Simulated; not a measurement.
# C2Cd2, a composed functional: a self-consistent calculation at fixed positions

Program: an electronic-structure code (development build), plane waves with its own PAW datasets. The cell is a known structure type with other elements put in, at an estimated volume. It was generated, and needn't be a real material.

## Input

Lengths are in Å, energies in eV and positions fractional. Keys for the starting density, mixing and convergence are left out.

```yaml
crystal:
  lattice:
    - [0.0, 3.757251, 0.0]
    - [3.57876, -1.878626, 0.0]
    - [2.436814, 1.878626, -7.068273]
  atoms:
    - { symbol: C, position: [0.5, 0.75, 0.75] }
    - { symbol: C, position: [0.5, 0.25, 0.25] }
    - { symbol: Cd, position: [0.0, 0.0, 0.0] }
    - { symbol: Cd, position: [0.0, 0.5, 0.5] }
kpoints:
  mp_grid: { grid: [4, 3, 2], shift: [0, 0, 0] }
magnetization:
  spin_polarized: false
scf:
  occupations: { method: fermi_dirac }
hamiltonian:
  pseudopotentials: { kind: paw }
  xc: { exchange: pbe, correlation: pbe, exx: { coeff: 0.142 } }
basis:
  ecutwfc: 420
```

## Result

The hybrid ran on the mesh above. Its free energy and density were then corrected to a 6×5×3 mesh, by adding the change that a PBE run showed between the two meshes.

- Free energy: -17002.4210 eV per cell, -4250.6053 eV per atom (its zero depends on the PAW datasets)
- Valence electrons: 48
- k-points at the start of the run: 14
- Spin: not polarised

Electrons near each atom are the smooth valence density's integral over a sphere (radii in Å: C 1.06, Cd 1.40). The spheres may overlap, only waves up to 11 Å⁻¹ are summed, and the values aren't ionic charges.

| Atom | Electrons |
|---|---|
| C 1 | 3.01 |
| C 2 | 3.01 |
| Cd 3 | 18.42 |
| Cd 4 | 18.42 |

Long-wave Fourier components of the smooth valence density, as its integral over the cell times exp(-iG·r), in electrons:

| h k l | d, Å | Re | Im |
|---|---|---|---|
| 0 0 2 | 3.534 | 24.3 | 0.00 |
| 0 1 1 | 3.533 | 24.4 | 0.00 |
| 1 0 0 | 3.094 | 22.9 | 0.00 |
| 1 -1 1 | 3.094 | 22.9 | 0.00 |
| 1 0 2 | 2.920 | 30.6 | 0.00 |
| 1 -1 -1 | 2.920 | 30.6 | 0.00 |
| 0 1 -1 | 2.725 | 28.7 | 0.00 |
| 0 1 3 | 2.320 | 24.7 | 0.00 |
| 1 0 -2 | 1.993 | 20.5 | 0.00 |
| 1 -1 3 | 1.993 | 20.5 | 0.00 |
| 1 -2 0 | 1.992 | 20.5 | 0.00 |
| 1 1 1 | 1.992 | 20.5 | 0.00 |
| 2 -1 1 | 1.879 | 19.1 | 0.00 |
| 1 0 4 | 1.856 | 15.3 | 0.00 |

This state isn't known to be the ground state.
